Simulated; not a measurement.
# Pr2N2Ge2, r2SCAN: a self-consistent calculation at fixed positions

Program: an electronic-structure code (development build), plane waves with its own PAW datasets. The cell is a known structure type with other elements put in, at an estimated volume. It was generated, and needn't be a real material.

## Input

Lengths are in Å, energies in eV and positions fractional. Keys for the starting density, mixing and convergence are left out.

```yaml
crystal:
  lattice:
    - [0.0, 4.18091, 0.0]
    - [4.18091, 0.0, 0.0]
    - [2.090455, 2.090455, -7.195738]
  atoms:
    - { symbol: Pr, position: [0.5829, 0.5829, 0.8342] }
    - { symbol: Pr, position: [0.3329, 0.8329, 0.3342] }
    - { symbol: "N", position: [0.1686, 0.1686, 0.6628] }
    - { symbol: "N", position: [0.9186, 0.4186, 0.1628] }
    - { symbol: Ge, position: [0.0, 0.0, 0.0] }
    - { symbol: Ge, position: [0.75, 0.25, 0.5] }
kpoints:
  mp_grid: { grid: [5, 5, 3], shift: [0.0, 0.0, 0.0] }
magnetization:
  spin_polarized: false
scf:
  occupations: { method: cold, width: 0.0155 }
hamiltonian:
  pseudopotentials: { kind: paw }
  xc: r2scan
basis:
  ecutwfc: 500
```

## Result

- Free energy: -23269.6120 eV per cell, -3878.2687 eV per atom (its zero depends on the PAW datasets)
- Energy extrapolated to zero smearing: -23269.6113 eV per cell
- Valence electrons: 64
- k-points at the start of the run: 24
- Spin: not polarised

Electrons near each atom are the smooth valence density's integral over a sphere (radii in Å: Pr 1.40, N 1.02, Ge 1.40). The spheres may overlap, only waves up to 11 Å⁻¹ are summed, and the values aren't ionic charges.

| Atom | Electrons |
|---|---|
| Pr 1 | 10.33 |
| Pr 2 | 10.33 |
| N 3 | 4.45 |
| N 4 | 4.45 |
| Ge 5 | 12.86 |
| Ge 6 | 12.86 |

Long-wave Fourier components of the smooth valence density, as its integral over the cell times exp(-iG·r), in electrons:

| h k l | d, Å | Re | Im |
|---|---|---|---|
| 0 1 0 | 4.015 | 6.82 | -6.06 |
| 0 1 1 | 4.015 | 6.81 | 6.07 |
| 1 0 0 | 4.015 | 6.06 | 6.82 |
| 1 0 1 | 4.015 | 6.07 | -6.81 |
| 0 0 2 | 3.598 | 11.1 | 5.27 |
| 0 1 2 | 3.152 | 0.31 | -12.3 |
| 0 1 -1 | 3.152 | 0.32 | 12.3 |
| 1 0 2 | 3.152 | 12.3 | 0.31 |
| 1 0 -1 | 3.152 | 12.3 | -0.32 |
| 1 -1 0 | 2.956 | 0.00 | 0.04 |
| 1 1 0 | 2.735 | 19.8 | -13.7 |
| 1 1 2 | 2.735 | 19.8 | 13.7 |
| 1 -1 1 | 2.735 | 19.8 | 13.7 |
| 1 -1 -1 | 2.735 | 19.8 | -13.7 |

This state isn't known to be the ground state.
